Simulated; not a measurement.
# CoF3K, LDA +U with spin-orbit coupling: a self-consistent calculation at fixed positions

Program: an electronic-structure code (development build), plane waves with its own PAW datasets. The cell is a known structure type with other elements put in, at an estimated volume. It was generated, and needn't be a real material.

## Input

Lengths are in Å, energies in eV and positions fractional. Keys for the starting density, mixing and convergence are left out.

```yaml
crystal:
  lattice:
    - [4.054131, 0.0, 0.0]
    - [0.0, 4.054131, 0.0]
    - [0.0, 0.0, 4.054131]
  atoms:
    - { symbol: Co, position: [0.5, 0.5, 0.5], spin: 3, spin_axis: [0.60513, -0.69488, 0.38853] }
    - { symbol: F, position: [0.5, 0.5, 0.0] }
    - { symbol: F, position: [0.0, 0.5, 0.5] }
    - { symbol: F, position: [0.5, 0.0, 0.5] }
    - { symbol: K, position: [0.0, 0.0, 0.0] }
kpoints:
  mp_grid: { grid: [5, 5, 5], shift: [0.0, 0.0, 0.0] }
magnetization:
  noncollinear: true
  spin_orbit: true
scf:
  occupations: { method: fermi_dirac, width: 0.0125 }
hamiltonian:
  pseudopotentials: { kind: paw_fr }
  xc: lda
  hubbard:
    projectors: all-electron-ortho-atomic
    sites: [{ species: Co, l: d, u_eff: 6.81 }]
basis:
  ecutwfc: 420
```

## Result

- Free energy: -8941.7449 eV per cell, -1788.3490 eV per atom (its zero depends on the PAW datasets)
- Energy extrapolated to zero smearing: -8941.7449 eV per cell
- Valence electrons: 47
- k-points at the start of the run: 63
- Spin: spinor wavefunctions
- Total spin moment of the cell: about (0.6, -2.3, 1.9) μB

Electrons near each atom are the smooth valence density's integral over a sphere (radii in Å: Co 1.39, F 0.96, K 1.40). The spheres may overlap, only waves up to 11 Å⁻¹ are summed, and the values aren't ionic charges. The spin moments are the program's own, under a smooth weight round each atom that overlaps its neighbours', so an atom can show some of a neighbour's spin and they needn't add up to the total.

| Atom | Electrons | Spin moment (x, y, z), μB |
|---|---|---|
| Co 1 | 16.52 | 0.57, -2.03, 1.67 |
| F 2 | 6.71 | 0.05, -0.17, 0.14 |
| F 3 | 6.71 | 0.05, -0.17, 0.14 |
| F 4 | 6.72 | 0.05, -0.17, 0.14 |
| K 5 | 7.85 | 0.00, 0.00, 0.00 |

Eigenvalues of the Hubbard occupation matrices (spin and orbital together):

- Co 1 3d: 0.03 0.08 0.08 1.00 1.00 1.00 1.00 1.00 1.00 1.00

Long-wave Fourier components of the smooth valence density, as its integral over the cell times exp(-iG·r), in electrons:

| h k l | d, Å | Re | Im |
|---|---|---|---|
| 0 0 1 | 4.054 | -13.8 | 0.00 |
| 0 1 0 | 4.054 | -13.8 | 0.00 |
| 1 0 0 | 4.054 | -13.8 | 0.00 |
| 0 1 1 | 2.867 | 11.6 | 0.00 |
| 0 1 -1 | 2.867 | 11.5 | 0.00 |
| 1 0 1 | 2.867 | 11.6 | 0.00 |
| 1 0 -1 | 2.867 | 11.5 | 0.00 |
| 1 1 0 | 2.867 | 11.6 | 0.00 |
| 1 -1 0 | 2.867 | 11.5 | 0.00 |
| 1 1 1 | 2.341 | 6.88 | 0.00 |
| 1 1 -1 | 2.341 | 6.92 | 0.00 |
| 1 -1 1 | 2.341 | 6.93 | 0.00 |
| 1 -1 -1 | 2.341 | 6.91 | 0.00 |
| 0 0 2 | 2.027 | 24.8 | 0.00 |

This state isn't known to be the ground state.
